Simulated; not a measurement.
# OCH2, PBE: a self-consistent calculation at fixed positions

Program: an electronic-structure code (development build), plane waves with its own PAW datasets. The system is an isolated atom, molecule or cluster in a periodic box.

## Input

Lengths are in Å, energies in eV and positions fractional. Keys for the starting density, mixing and convergence are left out.

```yaml
crystal:
  lattice:
    - [10.238008, 0.0, 0.0]
    - [0.0, 11.163367, 0.0]
    - [0.0, 0.0, 10.60805]
  atoms:
    - { symbol: O, position: [0.449291857, 0.412048953, 0.566380848] }
    - { symbol: C, position: [0.484126408, 0.499411045, 0.519530728] }
    - { symbol: H, position: [0.473183426, 0.587951047, 0.566262796] }
    - { symbol: H, position: [0.550708143, 0.494832062, 0.433619152] }
kpoints:
  mp_grid: { grid: [1, 1, 1], shift: [0.0, 0.0, 0.0] }
magnetization:
  spin_polarized: false
scf:
  occupations: { method: fermi_dirac }
  lower_state_search: "off"
hamiltonian:
  pseudopotentials: { kind: paw }
  xc: pbe
basis:
  ecutwfc: 420
```

## Result

- Free energy: -848.6822 eV per cell, -212.1705 eV per atom (its zero depends on the PAW datasets)
- Energy extrapolated to zero smearing: -848.6822 eV per cell
- Valence electrons: 12
- k-points at the start of the run: 1
- Spin: not polarised

Electrons near each atom are the smooth valence density's integral over a sphere (radii in Å: O 0.95, C 1.06, H 0.66). The spheres may overlap, only waves up to 11 Å⁻¹ are summed, and the values aren't ionic charges.

| Atom | Electrons |
|---|---|
| O 1 | 6.03 |
| C 2 | 5.30 |
| H 3 | 0.86 |
| H 4 | 0.83 |

Long-wave Fourier components of the smooth valence density, as its integral over the cell times exp(-iG·r), in electrons:

| h k l | d, Å | Re | Im |
|---|---|---|---|
| 0 1 0 | 11.163 | -10.5 | -2.77 |
| 0 0 1 | 10.608 | -10.9 | 2.91 |
| 1 0 0 | 10.238 | -11.2 | -2.14 |
| 0 1 1 | 7.690 | 10.6 | 0.04 |
| 0 1 -1 | 7.690 | 8.50 | 4.87 |
| 1 1 0 | 7.545 | 8.93 | 4.30 |
| 1 -1 0 | 7.545 | 10.7 | -0.76 |
| 1 0 1 | 7.367 | 11.1 | -0.79 |
| 1 0 -1 | 7.367 | 9.13 | 4.61 |
| 1 1 1 | 6.149 | -9.96 | -1.96 |
| 1 1 -1 | 6.149 | -6.31 | -5.70 |
| 1 -1 1 | 6.149 | -9.58 | 3.26 |
| 1 -1 -1 | 6.149 | -9.87 | -1.94 |
| 0 2 0 | 5.582 | 6.94 | 4.34 |

This state isn't known to be the ground state.
